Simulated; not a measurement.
# Ti2Cl2O2, PBE with spin-orbit coupling: a self-consistent calculation at fixed positions

Program: an electronic-structure code (development build), plane waves with its own PAW datasets. The cell is strained, with displaced atoms. It was generated, and needn't be a real material.

## Input

Lengths are in Å, energies in eV and positions fractional. Keys for the starting density, mixing and convergence are left out.

```yaml
crystal:
  lattice:
    - [3.672001, 0.03131, 0.053763]
    - [0.027923, 3.718187, 0.032752]
    - [0.113908, 0.07781, 8.103232]
  atoms:
    - { symbol: Ti, position: [0.023397, 0.512892, 0.115668], spin: 1, spin_axis: [0.01406, 0.0096, 0.99986] }
    - { symbol: Ti, position: [0.512055, 0.996733, 0.874054], spin: 1, spin_axis: [0.01406, 0.0096, 0.99986] }
    - { symbol: Cl, position: [0.009572, 0.997587, 0.320604] }
    - { symbol: Cl, position: [0.503848, 0.488399, 0.676174] }
    - { symbol: O, position: [0.987811, 0.996912, 0.929199] }
    - { symbol: O, position: [0.493108, 0.491092, 0.060242] }
kpoints:
  mp_grid: { grid: [5, 5, 3], shift: [0.5, 0.0, 0.0] }
magnetization:
  noncollinear: true
  spin_orbit: true
scf:
  occupations: { method: gaussian, width: 0.1199 }
hamiltonian:
  pseudopotentials: { kind: paw_fr }
  xc: pbe
basis:
  ecutwfc: 420
```

## Result

- Free energy: -8301.5737 eV per cell, -1383.5956 eV per atom (its zero depends on the PAW datasets)
- Energy extrapolated to zero smearing: -8301.5629 eV per cell
- Valence electrons: 50
- k-points at the start of the run: 75
- Spin: spinor wavefunctions
- Total spin moment of the cell: about (0.0, 0.0, 2.0) μB

Electrons near each atom are the smooth valence density's integral over a sphere (radii in Å: Ti 1.40, Cl 1.28, O 0.95). The spheres may overlap, only waves up to 11 Å⁻¹ are summed, and the values aren't ionic charges. The spin moments are the program's own, under a smooth weight round each atom that overlaps its neighbours', so an atom can show some of a neighbour's spin and they needn't add up to the total.

| Atom | Electrons | Spin moment (x, y, z), μB |
|---|---|---|
| Ti 1 | 11.43 | 0.01, 0.01, 0.78 |
| Ti 2 | 11.40 | 0.01, 0.01, 0.80 |
| Cl 3 | 6.22 | 0.00, 0.00, 0.02 |
| Cl 4 | 6.24 | 0.00, 0.00, 0.02 |
| O 5 | 5.77 | 0.00, 0.00, 0.10 |
| O 6 | 5.78 | 0.00, 0.00, 0.10 |

Long-wave Fourier components of the smooth valence density, as its integral over the cell times exp(-iG·r), in electrons:

| h k l | d, Å | Re | Im |
|---|---|---|---|
| 0 0 1 | 8.100 | 20.8 | 0.81 |
| 0 0 2 | 4.050 | 1.95 | 0.42 |
| 0 1 0 | 3.717 | 0.05 | 0.40 |
| 1 0 0 | 3.671 | -0.08 | -0.60 |
| 0 1 1 | 3.402 | 0.13 | 7.75 |
| 1 0 1 | 3.380 | -1.52 | -14.5 |
| 0 1 -1 | 3.356 | -0.87 | -6.67 |
| 1 0 -1 | 3.308 | 1.98 | 13.7 |
| 0 1 2 | 2.764 | -1.43 | 24.6 |
| 1 0 2 | 2.759 | -1.35 | -2.48 |
| 0 1 -2 | 2.714 | -1.32 | -24.0 |
| 0 0 3 | 2.700 | -0.11 | -0.39 |
| 1 0 -2 | 2.682 | 2.03 | 2.58 |
| 1 1 0 | 2.632 | 0.93 | 2.71 |

This state isn't known to be the ground state.
